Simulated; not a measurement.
# Bi2Br6W, PBE: a self-consistent calculation at fixed positions

Program: an electronic-structure code (development build), plane waves with its own PAW datasets. The cell is a known structure type with other elements put in, at an estimated volume. It was generated, and needn't be a real material.

## Input

Lengths are in Å, energies in eV and positions fractional. Keys for the starting density, mixing and convergence are left out.

```yaml
crystal:
  lattice:
    - [0.0, 5.119652, 5.119652]
    - [5.119652, 0.0, 5.119652]
    - [5.119652, 5.119652, 0.0]
  atoms:
    - { symbol: Bi, position: [0.25, 0.25, 0.25] }
    - { symbol: Bi, position: [0.75, 0.75, 0.75] }
    - { symbol: Br, position: [0.75979, 0.24021, 0.24021] }
    - { symbol: Br, position: [0.24021, 0.75979, 0.24021] }
    - { symbol: Br, position: [0.24021, 0.75979, 0.75979] }
    - { symbol: Br, position: [0.75979, 0.24021, 0.75979] }
    - { symbol: Br, position: [0.24021, 0.24021, 0.75979] }
    - { symbol: Br, position: [0.75979, 0.75979, 0.24021] }
    - { symbol: W, position: [0.0, 0.0, 0.0] }
kpoints:
  mp_grid: { grid: [3, 3, 3], shift: [0.0, 0.0, 0.0] }
magnetization:
  spin_polarized: false
scf:
  occupations: { method: fermi_dirac }
  lower_state_search: "off"
hamiltonian:
  pseudopotentials: { kind: paw }
  xc: pbe
basis:
  ecutwfc: 420
```

## Result

- Free energy: -51877.6439 eV per cell, -5764.1827 eV per atom (its zero depends on the PAW datasets)
- Energy extrapolated to zero smearing: -51877.4701 eV per cell
- Valence electrons: 86
- k-points at the start of the run: 4
- Spin: not polarised

Electrons near each atom are the smooth valence density's integral over a sphere (radii in Å: Bi 1.40, Br 1.40, W 1.40). The spheres may overlap, only waves up to 11 Å⁻¹ are summed, and the values aren't ionic charges.

| Atom | Electrons |
|---|---|
| Bi 1 | 12.54 |
| Bi 2 | 12.54 |
| Br 3 | 6.10 |
| Br 4 | 6.10 |
| Br 5 | 6.10 |
| Br 6 | 6.10 |
| Br 7 | 6.10 |
| Br 8 | 6.10 |
| W 9 | 12.58 |

Long-wave Fourier components of the smooth valence density, as its integral over the cell times exp(-iG·r), in electrons:

| h k l | d, Å | Re | Im |
|---|---|---|---|
| 0 0 1 | 5.912 | 13.6 | 0.00 |
| 0 1 0 | 5.912 | 13.6 | 0.00 |
| 1 0 0 | 5.912 | 13.6 | 0.00 |
| 1 1 1 | 5.912 | 13.6 | 0.00 |
| 0 1 1 | 5.120 | -1.90 | 0.00 |
| 1 0 1 | 5.120 | -1.90 | 0.00 |
| 1 1 0 | 5.120 | -1.90 | 0.00 |
| 0 1 -1 | 3.620 | 19.8 | 0.00 |
| 1 0 -1 | 3.620 | 19.8 | 0.00 |
| 1 1 2 | 3.620 | 19.8 | 0.00 |
| 1 2 1 | 3.620 | 19.8 | 0.00 |
| 1 -1 0 | 3.620 | 19.8 | 0.00 |
| 2 1 1 | 3.620 | 19.8 | 0.00 |
| 0 1 2 | 3.087 | 7.16 | 0.00 |

This state isn't known to be the ground state.
